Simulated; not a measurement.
# Si2Ir2, a composed functional: a self-consistent calculation at fixed positions

Program: an electronic-structure code (development build), plane waves with its own PAW datasets. The cell is a crystal's, with a point defect. It was generated, and needn't be a real material.

## Input

Lengths are in Å, energies in eV and positions fractional. Keys for the starting density, mixing and convergence are left out.

```yaml
crystal:
  lattice:
    - [0.008935, 3.932292, -0.079794]
    - [4.000961, 0.008935, -0.086932]
    - [2.112791, 2.069602, -5.007164]
  atoms:
    - { symbol: Si, position: [0.319153, 0.323024, 0.270998] }
    - { symbol: Si, position: [0.601548, 0.588114, 0.774816] }
    - { symbol: Ir, position: [0.726387, 0.29872, 0.469503], spin: 1.0 }
    - { symbol: Ir, position: [0.239193, 0.758036, 0.51215], spin: -1.0 }
kpoints:
  mp_grid: { grid: [3, 3, 2], shift: [0, 0, 0] }
magnetization:
  spin_polarized: true
scf:
  occupations: { method: cold, width: 0.0203 }
hamiltonian:
  pseudopotentials: { kind: paw }
  xc:
    exchange: pbe
    correlation: pbe
    exx: { coeff: 0.363, omega: 0.143 }
basis:
  ecutwfc: 420
```

## Result

The hybrid ran on the mesh above. Its free energy and density were then corrected to a 5×5×4 mesh, by adding the change that a PBE run showed between the two meshes.

- Free energy: -25149.4391 eV per cell, -6287.3598 eV per atom (its zero depends on the PAW datasets)
- Valence electrons: 42
- k-points at the start of the run: 10
- Spin: collinear
- Total spin moment of the cell: about 0.0 μB

Electrons near each atom are the smooth valence density's integral over a sphere (radii in Å: Si 1.40, Ir 1.40). The spheres may overlap, only waves up to 11 Å⁻¹ are summed, and the values aren't ionic charges. The spin moments are the program's own, from other spheres that don't overlap.

| Atom | Electrons | Spin moment, μB |
|---|---|---|
| Si 1 | 4.66 | -0.02 |
| Si 2 | 3.75 | -0.03 |
| Ir 3 | 16.42 | -0.05 |
| Ir 4 | 16.46 | -0.05 |

Long-wave Fourier components of the smooth valence density, as the integral over the cell of the density times exp(-iG·r), in electrons:

| h k l | d, Å | Re | Im |
|---|---|---|---|
| 0 0 1 | 4.917 | -27.3 | -1.62 |
| 0 1 1 | 3.761 | -2.71 | -0.28 |
| 1 0 1 | 3.701 | 1.50 | 0.42 |
| 0 1 0 | 3.649 | -4.97 | -0.07 |
| 1 0 0 | 3.600 | -2.75 | -0.61 |
| 1 1 1 | 2.807 | -17.0 | 0.97 |
| 1 -1 0 | 2.798 | -15.8 | -5.30 |
| 0 1 2 | 2.591 | 3.30 | -0.09 |
| 1 0 2 | 2.569 | -4.10 | -1.11 |
| 1 1 2 | 2.503 | 16.0 | 0.69 |
| 0 1 -1 | 2.483 | 4.77 | -0.66 |
| 1 0 -1 | 2.469 | -0.72 | 0.22 |
| 0 0 2 | 2.459 | 14.2 | 2.02 |
| 1 -1 -1 | 2.434 | 15.1 | 3.58 |

This state isn't known to be the ground state. The atoms' spin moments are those before the correction to the finer mesh.
